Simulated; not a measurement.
# Hg2W2O8, PBE: a self-consistent calculation at fixed positions

Program: an electronic-structure code (development build), plane waves with its own PAW datasets. The cell matches entry 2010794 of the Crystallography Open Database, at 1.018 times its volume per atom.

## Input

Lengths are in Å, energies in eV and positions fractional. Keys for the starting density, mixing and convergence are left out.

```yaml
crystal:
  lattice:
    - [0.0, 6.047657, 0.0]
    - [5.713515, -3.023829, 0.0]
    - [2.036549, 0.0, -4.761018]
  atoms:
    - { symbol: Hg, position: [0.5, 0.5, 0.0] }
    - { symbol: Hg, position: [1.0, 0.5, 0.5] }
    - { symbol: W, position: [0.1879, 1.0, 0.75] }
    - { symbol: W, position: [0.8121, 0.0, 0.25] }
    - { symbol: O, position: [0.1884, 0.1932, 0.9721] }
    - { symbol: O, position: [0.9952, 0.8068, 0.5279] }
    - { symbol: O, position: [0.8116, 0.8068, 0.0279] }
    - { symbol: O, position: [0.0048, 0.1932, 0.4721] }
    - { symbol: O, position: [0.4838, 0.232, 0.5255] }
    - { symbol: O, position: [0.2518, 0.768, 0.9745] }
    - { symbol: O, position: [0.5162, 0.768, 0.4745] }
    - { symbol: O, position: [0.7482, 0.232, 0.0255] }
kpoints:
  mp_grid: { grid: [4, 4, 4], shift: [0.0, 0.5, 0.5] }
magnetization:
  spin_polarized: false
scf:
  occupations: { method: fermi_dirac }
  lower_state_search: "off"
hamiltonian:
  pseudopotentials: { kind: paw }
  xc: pbe
basis:
  ecutwfc: 420
```

## Result

- Free energy: -52934.8207 eV per cell, -4411.2351 eV per atom (its zero depends on the PAW datasets)
- Energy extrapolated to zero smearing: -52934.8207 eV per cell
- Valence electrons: 116
- k-points at the start of the run: 20
- Spin: not polarised

Electrons near each atom are the smooth valence density's integral over a sphere (radii in Å: Hg 1.40, W 1.40, O 0.95). The spheres may overlap, only waves up to 11 Å⁻¹ are summed, and the values aren't ionic charges.

| Atom | Electrons |
|---|---|
| Hg 1 | 18.57 |
| Hg 2 | 18.57 |
| W 3 | 13.59 |
| W 4 | 13.59 |
| O 5 | 5.75 |
| O 6 | 5.75 |
| O 7 | 5.75 |
| O 8 | 5.75 |
| O 9 | 5.73 |
| O 10 | 5.73 |
| O 11 | 5.73 |
| O 12 | 5.73 |

Long-wave Fourier components of the smooth valence density, as its integral over the cell times exp(-iG·r), in electrons:

| h k l | d, Å | Re | Im |
|---|---|---|---|
| 0 1 0 | 5.253 | -1.83 | 0.00 |
| 1 0 0 | 5.241 | 12.1 | 0.00 |
| 1 -1 0 | 5.241 | 12.1 | 0.00 |
| 1 0 1 | 3.929 | -5.89 | 0.00 |
| 1 -1 -1 | 3.929 | 5.89 | 0.00 |
| 1 0 -1 | 3.223 | -40.1 | 0.00 |
| 1 -1 1 | 3.223 | 40.1 | 0.00 |
| 1 1 1 | 3.074 | 38.7 | 0.00 |
| 1 -2 -1 | 3.074 | -38.7 | 0.00 |
| 1 1 0 | 3.031 | 8.70 | 0.00 |
| 1 -2 0 | 3.031 | 8.70 | 0.00 |
| 2 -1 0 | 3.024 | -29.7 | 0.00 |
| 0 2 0 | 2.627 | 6.38 | 0.00 |
| 2 0 0 | 2.621 | 15.5 | 0.00 |

This state isn't known to be the ground state.
